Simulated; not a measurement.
# SnIMgPd, PBE: a self-consistent calculation at fixed positions

Program: an electronic-structure code (development build), plane waves with its own PAW datasets. The cell is a known structure type with other elements put in, then strained and with its atoms displaced. It was generated, and needn't be a real material.

## Input

Lengths are in Å, energies in eV and positions fractional. Keys for the starting density, mixing and convergence are left out.

```yaml
crystal:
  lattice:
    - [0.060566, 3.706999, 3.603723]
    - [3.631973, 0.100119, 3.56417]
    - [3.680635, 3.716109, 0.051457]
  atoms:
    - { symbol: Sn, position: [0.993503, 0.011301, 0.987334] }
    - { symbol: I, position: [0.756351, 0.750749, 0.765272] }
    - { symbol: Mg, position: [0.487538, 0.533279, 0.498105] }
    - { symbol: Pd, position: [0.257221, 0.245038, 0.259188] }
kpoints:
  mp_grid: { grid: [4, 5, 4], shift: [0.0, 0.0, 0.0] }
magnetization:
  spin_polarized: false
scf:
  occupations: { method: fermi_dirac }
  lower_state_search: "off"
hamiltonian:
  pseudopotentials: { kind: paw }
  xc: pbe
basis:
  ecutwfc: 420
```

## Result

- Free energy: -22433.1967 eV per cell, -5608.2992 eV per atom (its zero depends on the PAW datasets)
- Energy extrapolated to zero smearing: -22433.1587 eV per cell
- Valence electrons: 59
- k-points at the start of the run: 42
- Spin: not polarised

Electrons near each atom are the smooth valence density's integral over a sphere (radii in Å: Sn 1.40, I 1.40, Mg 1.40, Pd 1.40). The spheres may overlap, only waves up to 11 Å⁻¹ are summed, and the values aren't ionic charges.

| Atom | Electrons |
|---|---|
| Sn 1 | 12.12 |
| I 2 | 15.11 |
| Mg 3 | 8.75 |
| Pd 4 | 17.13 |

Long-wave Fourier components of the smooth valence density, as its integral over the cell times exp(-iG·r), in electrons:

| h k l | d, Å | Re | Im |
|---|---|---|---|
| 1 1 1 | 4.254 | 1.58 | 3.22 |
| 0 0 1 | 4.174 | 2.56 | -0.99 |
| 1 0 0 | 4.162 | 2.08 | -1.88 |
| 0 1 0 | 4.102 | 2.85 | -0.71 |
| 1 0 1 | 3.659 | -7.94 | 4.81 |
| 0 1 1 | 3.625 | -8.06 | 0.10 |
| 1 1 0 | 3.557 | -7.92 | -0.58 |
| 1 1 2 | 2.615 | 32.5 | -3.23 |
| 2 1 1 | 2.583 | 32.3 | -2.42 |
| 1 2 1 | 2.542 | 31.6 | -3.92 |
| 1 -1 0 | 2.538 | 31.7 | 1.54 |
| 1 0 -1 | 2.535 | 32.0 | 0.78 |
| 0 1 -1 | 2.519 | 31.5 | -0.78 |
| 2 1 2 | 2.234 | 0.34 | -0.14 |

This state isn't known to be the ground state.
